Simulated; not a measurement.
# O8K4As4, PBE: a self-consistent calculation at fixed positions

Program: an electronic-structure code (development build), plane waves with its own PAW datasets. The cell matches entry 7222740 of the Crystallography Open Database, at 1.019 times its volume per atom.

## Input

Lengths are in Å, energies in eV and positions fractional. Keys for the starting density, mixing and convergence are left out.

```yaml
crystal:
  lattice:
    - [7.195893, 0.0, 0.0]
    - [0.0, 7.527045, 0.0]
    - [0.0, 0.0, 5.425622]
  atoms:
    - { symbol: O, position: [0.2826, 0.0573, 0.25] }
    - { symbol: O, position: [0.7174, 0.9427, 0.75] }
    - { symbol: O, position: [0.2826, 0.4427, 0.75] }
    - { symbol: O, position: [0.7174, 0.5573, 0.25] }
    - { symbol: K, position: [0.3654, 0.4028, 0.25] }
    - { symbol: K, position: [0.6346, 0.5972, 0.75] }
    - { symbol: K, position: [0.3654, 0.0972, 0.75] }
    - { symbol: K, position: [0.6346, 0.9028, 0.25] }
    - { symbol: O, position: [0.2623, 0.75, 0.0] }
    - { symbol: O, position: [0.7377, 0.25, 0.5] }
    - { symbol: O, position: [0.7377, 0.25, 0.0] }
    - { symbol: O, position: [0.2623, 0.75, 0.5] }
    - { symbol: As, position: [0.14339, 0.87423, 0.25] }
    - { symbol: As, position: [0.85661, 0.12577, 0.75] }
    - { symbol: As, position: [0.14339, 0.62577, 0.75] }
    - { symbol: As, position: [0.85661, 0.37423, 0.25] }
kpoints:
  mp_grid: { grid: [3, 3, 4], shift: [0.5, 0.5, 0.5] }
magnetization:
  spin_polarized: false
scf:
  occupations: { method: methfessel_paxton, width: 0.0225 }
  lower_state_search: "off"
hamiltonian:
  pseudopotentials: { kind: paw }
  xc: pbe
basis:
  ecutwfc: 420
```

## Result

- Free energy: -30119.9735 eV per cell, -1882.4983 eV per atom (its zero depends on the PAW datasets)
- Energy extrapolated to zero smearing: -30119.9735 eV per cell
- Valence electrons: 144
- k-points at the start of the run: 8
- Spin: not polarised

Electrons near each atom are the smooth valence density's integral over a sphere (radii in Å: O 0.95, K 1.40, As 1.40). The spheres may overlap, only waves up to 11 Å⁻¹ are summed, and the values aren't ionic charges.

| Atom | Electrons |
|---|---|
| O 1 | 5.74 |
| O 2 | 5.74 |
| O 3 | 5.74 |
| O 4 | 5.74 |
| K 5 | 7.85 |
| K 6 | 7.85 |
| K 7 | 7.85 |
| K 8 | 7.85 |
| O 9 | 5.74 |
| O 10 | 5.74 |
| O 11 | 5.74 |
| O 12 | 5.74 |
| As 13 | 15.15 |
| As 14 | 15.15 |
| As 15 | 15.15 |
| As 16 | 15.15 |

Long-wave Fourier components of the smooth valence density, as its integral over the cell times exp(-iG·r), in electrons:

| h k l | d, Å | Re | Im |
|---|---|---|---|
| 1 0 0 | 7.196 | 6.55 | 0.00 |
| 1 1 0 | 5.201 | 30.1 | 0.00 |
| 1 -1 0 | 5.201 | -30.1 | 0.00 |
| 0 2 0 | 3.764 | 3.04 | 0.00 |
| 1 1 1 | 3.755 | -28.5 | 0.00 |
| 1 1 -1 | 3.755 | 28.5 | 0.00 |
| 1 -1 1 | 3.755 | -28.5 | 0.00 |
| 1 -1 -1 | 3.755 | 28.5 | 0.00 |
| 2 0 0 | 3.598 | -50.2 | 0.00 |
| 1 2 0 | 3.335 | -6.96 | 0.00 |
| 1 -2 0 | 3.335 | -6.96 | 0.00 |
| 2 1 0 | 3.246 | 40.5 | 0.00 |
| 2 -1 0 | 3.246 | -40.5 | 0.00 |
| 0 2 1 | 3.092 | 47.7 | 0.00 |

This state isn't known to be the ground state.
